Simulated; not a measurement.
# Mg4As4Na4, a composed functional: a self-consistent calculation at fixed positions

Program: an electronic-structure code (development build), plane waves with its own PAW datasets. The cell is a known structure type with other elements put in, at an estimated volume. It was generated, and needn't be a real material.

## Input

Lengths are in Å, energies in eV and positions fractional. Keys for the starting density, mixing and convergence are left out.

```yaml
crystal:
  lattice:
    - [7.217642, 0.0, 0.0]
    - [0.0, 4.259514, 0.0]
    - [0.0, 0.0, 7.663504]
  atoms:
    - { symbol: Mg, position: [0.3498, 0.75, 0.0745] }
    - { symbol: Mg, position: [0.1502, 0.25, 0.5745] }
    - { symbol: Mg, position: [0.8498, 0.75, 0.4255] }
    - { symbol: Mg, position: [0.6502, 0.25, 0.9255] }
    - { symbol: As, position: [0.7209, 0.75, 0.1092] }
    - { symbol: As, position: [0.7791, 0.25, 0.6092] }
    - { symbol: As, position: [0.2209, 0.75, 0.3908] }
    - { symbol: As, position: [0.2791, 0.25, 0.8908] }
    - { symbol: Na, position: [0.4839, 0.75, 0.6732] }
    - { symbol: Na, position: [0.0161, 0.25, 0.1732] }
    - { symbol: Na, position: [0.9839, 0.75, 0.8268] }
    - { symbol: Na, position: [0.5161, 0.25, 0.3268] }
kpoints:
  mp_grid: { grid: [3, 4, 3], shift: [0.5, 0.0, 0.0] }
magnetization:
  spin_polarized: false
scf:
  occupations: { method: fermi_dirac, width: 0.0525 }
  lower_state_search: "off"
hamiltonian:
  pseudopotentials: { kind: paw }
  xc: { exchange: b88, correlation: pbe }
basis:
  ecutwfc: 420
```

## Result

- Free energy: -33132.1900 eV per cell, -2761.0158 eV per atom (its zero depends on the PAW datasets)
- Energy extrapolated to zero smearing: -33132.1900 eV per cell
- Valence electrons: 136
- k-points at the start of the run: 12
- Spin: not polarised

Electrons near each atom are the smooth valence density's integral over a sphere (radii in Å: Mg 1.40, As 1.40, Na 1.40). The spheres may overlap, only waves up to 11 Å⁻¹ are summed, and the values aren't ionic charges.

| Atom | Electrons |
|---|---|
| Mg 1 | 9.10 |
| Mg 2 | 9.10 |
| Mg 3 | 9.10 |
| Mg 4 | 9.10 |
| As 5 | 14.28 |
| As 6 | 14.28 |
| As 7 | 14.28 |
| As 8 | 14.28 |
| Na 9 | 8.35 |
| Na 10 | 8.35 |
| Na 11 | 8.35 |
| Na 12 | 8.35 |

Long-wave Fourier components of the smooth valence density, as the integral over the cell of the density times exp(-iG·r), in electrons:

| h k l | d, Å | Re | Im |
|---|---|---|---|
| 1 0 1 | 5.254 | -10.8 | 0.00 |
| 1 0 -1 | 5.254 | -10.8 | 0.00 |
| 0 0 2 | 3.832 | 11.3 | 0.00 |
| 0 1 1 | 3.723 | 17.8 | 0.00 |
| 0 1 -1 | 3.723 | -17.8 | 0.00 |
| 2 0 0 | 3.609 | -24.0 | 0.00 |
| 1 0 2 | 3.384 | 20.6 | 0.00 |
| 1 0 -2 | 3.384 | -20.6 | 0.00 |
| 1 1 1 | 3.309 | -12.9 | 0.00 |
| 1 1 -1 | 3.309 | -12.9 | 0.00 |
| 1 -1 1 | 3.309 | 12.9 | 0.00 |
| 1 -1 -1 | 3.309 | 12.9 | 0.00 |
| 2 0 1 | 3.265 | -2.12 | 0.00 |
| 2 0 -1 | 3.265 | 2.12 | 0.00 |

This state isn't known to be the ground state.
